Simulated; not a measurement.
# Ge2Mn2Yb, r2SCAN +U with spin-orbit coupling: a self-consistent calculation at fixed positions

Program: an electronic-structure code (development build), plane waves with its own PAW datasets. The cell is strained, with displaced atoms. It was generated, and needn't be a real material.

## Input

Lengths are in Å, energies in eV and positions fractional. Keys for the starting density, mixing and convergence are left out.

```yaml
crystal:
  lattice:
    - [0.020175, 4.068626, -0.015501]
    - [4.098022, 0.020175, 0.037457]
    - [2.008421, 2.065373, -5.478453]
  atoms:
    - { symbol: Ge, position: [0.419331, 0.407338, 0.182196] }
    - { symbol: Ge, position: [0.604061, 0.560564, 0.768464] }
    - { symbol: Mn, position: [0.689819, 0.269982, 0.512207], spin: 4.5, spin_axis: [0.32448, 0.33368, -0.88509] }
    - { symbol: Mn, position: [0.259051, 0.75347, 0.492144], spin: -4.5, spin_axis: [0.32448, 0.33368, -0.88509] }
    - { symbol: Yb, position: [0.007531, 0.014569, 0.014119], spin: 1, spin_axis: [0.32448, 0.33368, -0.88509] }
kpoints:
  mp_grid: { grid: [5, 5, 4], shift: [0.0, 0.0, 0.5] }
magnetization:
  noncollinear: true
  spin_orbit: true
scf:
  occupations: { method: fermi_dirac }
hamiltonian:
  pseudopotentials: { kind: paw_fr }
  xc: r2scan
  hubbard:
    projectors: all-electron-ortho-atomic
    sites:
      - { species: Mn, l: d, u_eff: 4.04 }
      - { species: Yb, l: f, u_eff: 4.41 }
basis:
  ecutwfc: 500
```

## Result

- Free energy: -30186.4706 eV per cell, -6037.2941 eV per atom (its zero depends on the PAW datasets)
- Energy extrapolated to zero smearing: -30186.4413 eV per cell
- Valence electrons: 82
- k-points at the start of the run: 100
- Spin: spinor wavefunctions
- Total spin moment of the cell: about (0.0, 0.0, 0.0) μB

Electrons near each atom are the smooth valence density's integral over a sphere (radii in Å: Ge 1.40, Mn 1.40, Yb 1.40). The spheres may overlap, only waves up to 11 Å⁻¹ are summed, and the values aren't ionic charges. The spin moments are the program's own, under a smooth weight round each atom that overlaps its neighbours', so an atom can show some of a neighbour's spin and they needn't add up to the total.

| Atom | Electrons | Spin moment (x, y, z), μB |
|---|---|---|
| Ge 1 | 13.33 | 0.00, 0.00, 0.00 |
| Ge 2 | 13.53 | 0.01, 0.01, -0.04 |
| Mn 3 | 14.33 | 1.30, 1.33, -3.54 |
| Mn 4 | 14.21 | -1.32, -1.36, 3.60 |
| Yb 5 | 22.13 | 0.00, 0.00, 0.00 |

Eigenvalues of the Hubbard occupation matrices (spin and orbital together):

- Mn 3 3d: 0.04 0.06 0.09 0.11 0.18 0.97 0.98 0.98 0.98 0.98
- Mn 4 3d: 0.05 0.06 0.09 0.10 0.12 0.98 0.98 0.98 0.98 0.98
- Yb 5 4f: 0.97 0.98 0.99 0.99 0.99 0.99 0.99 0.99 1.00 1.00 1.00 1.00 1.00 1.00

Long-wave Fourier components of the smooth valence density, as its integral over the cell times exp(-iG·r), in electrons:

| h k l | d, Å | Re | Im |
|---|---|---|---|
| 0 0 1 | 5.489 | 1.17 | -0.50 |
| 0 1 0 | 3.862 | -2.09 | -3.63 |
| 1 0 1 | 3.825 | 5.58 | -3.37 |
| 0 1 1 | 3.816 | 6.51 | -7.39 |
| 1 0 0 | 3.805 | -4.72 | -0.34 |
| 1 1 1 | 2.901 | 13.9 | -1.76 |
| 1 -1 0 | 2.873 | 15.8 | -7.07 |
| 0 1 -1 | 2.755 | 19.4 | -0.21 |
| 0 0 2 | 2.744 | 19.5 | -8.20 |
| 1 0 2 | 2.731 | 21.3 | -1.83 |
| 1 0 -1 | 2.710 | 26.3 | 0.28 |
| 0 1 2 | 2.705 | 20.3 | 0.09 |
| 1 1 0 | 2.573 | 41.7 | -0.24 |
| 1 -1 1 | 2.565 | 39.0 | 3.23 |

This state isn't known to be the ground state.
